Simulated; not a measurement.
# Au2La2Sb2, a composed functional: a self-consistent calculation at fixed positions

Program: an electronic-structure code (development build), plane waves with its own PAW datasets. The cell is a known structure type with other elements put in, at an estimated volume. It was generated, and needn't be a real material.

## Input

Lengths are in Å, energies in eV and positions fractional. Keys for the starting density, mixing and convergence are left out.

```yaml
crystal:
  lattice:
    - [2.375984, 4.115325, 0.0]
    - [-2.375984, 4.115325, 0.0]
    - [0.0, 0.0, 8.844845]
  atoms:
    - { symbol: Au, position: [0.0, 0.0, 0.0] }
    - { symbol: Au, position: [0.0, 0.0, 0.5] }
    - { symbol: La, position: [0.3333, 0.3334, 0.25] }
    - { symbol: La, position: [0.6666, 0.6667, 0.75] }
    - { symbol: Sb, position: [0.3333, 0.3334, 0.75] }
    - { symbol: Sb, position: [0.6666, 0.6667, 0.25] }
kpoints:
  mp_grid: { grid: [5, 5, 2], shift: [0.0, 0.0, 0.5] }
magnetization:
  spin_polarized: false
scf:
  occupations: { method: fermi_dirac }
  lower_state_search: "off"
hamiltonian:
  pseudopotentials: { kind: paw }
  xc: { exchange: rpw86, correlation: pbe }
basis:
  ecutwfc: 420
```

## Result

- Free energy: -52141.2275 eV per cell, -8690.2046 eV per atom (its zero depends on the PAW datasets)
- Energy extrapolated to zero smearing: -52141.1799 eV per cell
- Valence electrons: 90
- k-points at the start of the run: 9
- Spin: not polarised

Electrons near each atom are the smooth valence density's integral over a sphere (radii in Å: Au 1.40, La 1.40, Sb 1.40). The spheres may overlap, only waves up to 11 Å⁻¹ are summed, and the values aren't ionic charges.

| Atom | Electrons |
|---|---|
| Au 1 | 17.70 |
| Au 2 | 17.70 |
| La 3 | 8.44 |
| La 4 | 8.44 |
| Sb 5 | 13.43 |
| Sb 6 | 13.43 |

Long-wave Fourier components of the smooth valence density, as its integral over the cell times exp(-iG·r), in electrons:

| h k l | d, Å | Re | Im |
|---|---|---|---|
| 0 0 2 | 4.422 | -6.21 | 0.00 |
| 0 1 0 | 4.115 | 12.0 | 0.01 |
| 1 0 0 | 4.115 | 12.0 | -0.01 |
| 1 1 0 | 4.115 | 12.0 | 0.00 |
| 0 1 1 | 3.731 | 8.69 | 0.00 |
| 0 1 -1 | 3.731 | -8.69 | 0.00 |
| 1 0 1 | 3.731 | 8.69 | 0.00 |
| 1 0 -1 | 3.731 | -8.69 | 0.00 |
| 1 1 1 | 3.731 | -8.70 | 0.00 |
| 1 1 -1 | 3.731 | 8.70 | 0.00 |
| 0 1 2 | 3.013 | 36.6 | 0.00 |
| 0 1 -2 | 3.013 | 36.6 | 0.00 |
| 1 0 2 | 3.013 | 36.6 | 0.00 |
| 1 0 -2 | 3.013 | 36.6 | 0.00 |

This state isn't known to be the ground state.
